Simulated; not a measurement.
# Sb4Be4Na4, PBE: a self-consistent calculation at fixed positions

Program: an electronic-structure code (development build), plane waves with its own PAW datasets. The cell is a slab in vacuum. It was generated, and needn't be a real material.

## Input

Lengths are in Å, energies in eV and positions fractional. Keys for the starting density, mixing and convergence are left out.

```yaml
crystal:
  lattice:
    - [9.307097, 0.0, 0.0]
    - [0.166732, -4.319813, 0.0]
    - [0.0, 0.0, 17.595604]
  atoms:
    - { symbol: Sb, position: [0.254214, 0.563235, 0.036092] }
    - { symbol: Sb, position: [0.259073, 0.037468, 0.238209] }
    - { symbol: Sb, position: [0.758562, 0.048959, 0.103338] }
    - { symbol: Sb, position: [0.7612, 0.50264, 0.304235] }
    - { symbol: Be, position: [0.745697, 0.565746, 0.03367] }
    - { symbol: Be, position: [0.75796, 0.023313, 0.2376] }
    - { symbol: Be, position: [0.249908, 0.054871, 0.101823] }
    - { symbol: Be, position: [0.255871, 0.503098, 0.308378] }
    - { symbol: Na, position: [0.007026, 0.535836, 0.173822] }
    - { symbol: Na, position: [0.013123, 0.012844, 0.374706] }
    - { symbol: Na, position: [0.504847, 0.53179, 0.170152] }
    - { symbol: Na, position: [0.510267, 0.984459, 0.37511] }
kpoints:
  mp_grid: { grid: [2, 4, 1], shift: [0.0, 0.0, 0.0] }
magnetization:
  spin_polarized: false
scf:
  occupations: { method: fermi_dirac }
  lower_state_search: "off"
hamiltonian:
  pseudopotentials: { kind: paw }
  xc: pbe
basis:
  ecutwfc: 420
```

## Result

- Free energy: -32251.4659 eV per cell, -2687.6222 eV per atom (its zero depends on the PAW datasets)
- Energy extrapolated to zero smearing: -32251.3890 eV per cell
- Valence electrons: 104
- k-points at the start of the run: 6
- Spin: not polarised

Electrons near each atom are the smooth valence density's integral over a sphere (radii in Å: Sb 1.40, Be 1.31, Na 1.40). The spheres may overlap, only waves up to 11 Å⁻¹ are summed, and the values aren't ionic charges.

| Atom | Electrons |
|---|---|
| Sb 1 | 13.08 |
| Sb 2 | 13.22 |
| Sb 3 | 13.21 |
| Sb 4 | 13.18 |
| Be 5 | 1.37 |
| Be 6 | 1.77 |
| Be 7 | 1.74 |
| Be 8 | 1.51 |
| Na 9 | 8.22 |
| Na 10 | 8.16 |
| Na 11 | 8.22 |
| Na 12 | 8.16 |

Long-wave Fourier components of the smooth valence density, as its integral over the cell times exp(-iG·r), in electrons:

| h k l | d, Å | Re | Im |
|---|---|---|---|
| 0 0 1 | 17.596 | 21.1 | -74.3 |
| 1 0 0 | 9.300 | 0.54 | -0.41 |
| 0 0 2 | 8.798 | -19.0 | -11.4 |
| 1 0 1 | 8.222 | 3.50 | -7.85 |
| 1 0 -1 | 8.222 | -4.14 | -6.63 |
| 1 0 2 | 6.391 | -3.36 | -4.69 |
| 1 0 -2 | 6.391 | 2.32 | -5.37 |
| 0 0 3 | 5.865 | 10.6 | -10.7 |
| 1 0 3 | 4.961 | 8.44 | -0.93 |
| 1 0 -3 | 4.961 | -7.62 | -0.94 |
| 2 0 0 | 4.650 | -21.1 | 1.68 |
| 2 0 1 | 4.496 | -20.8 | 13.2 |
| 2 0 -1 | 4.496 | -23.5 | -9.00 |
| 0 0 4 | 4.399 | -9.53 | -11.5 |

This state isn't known to be the ground state.
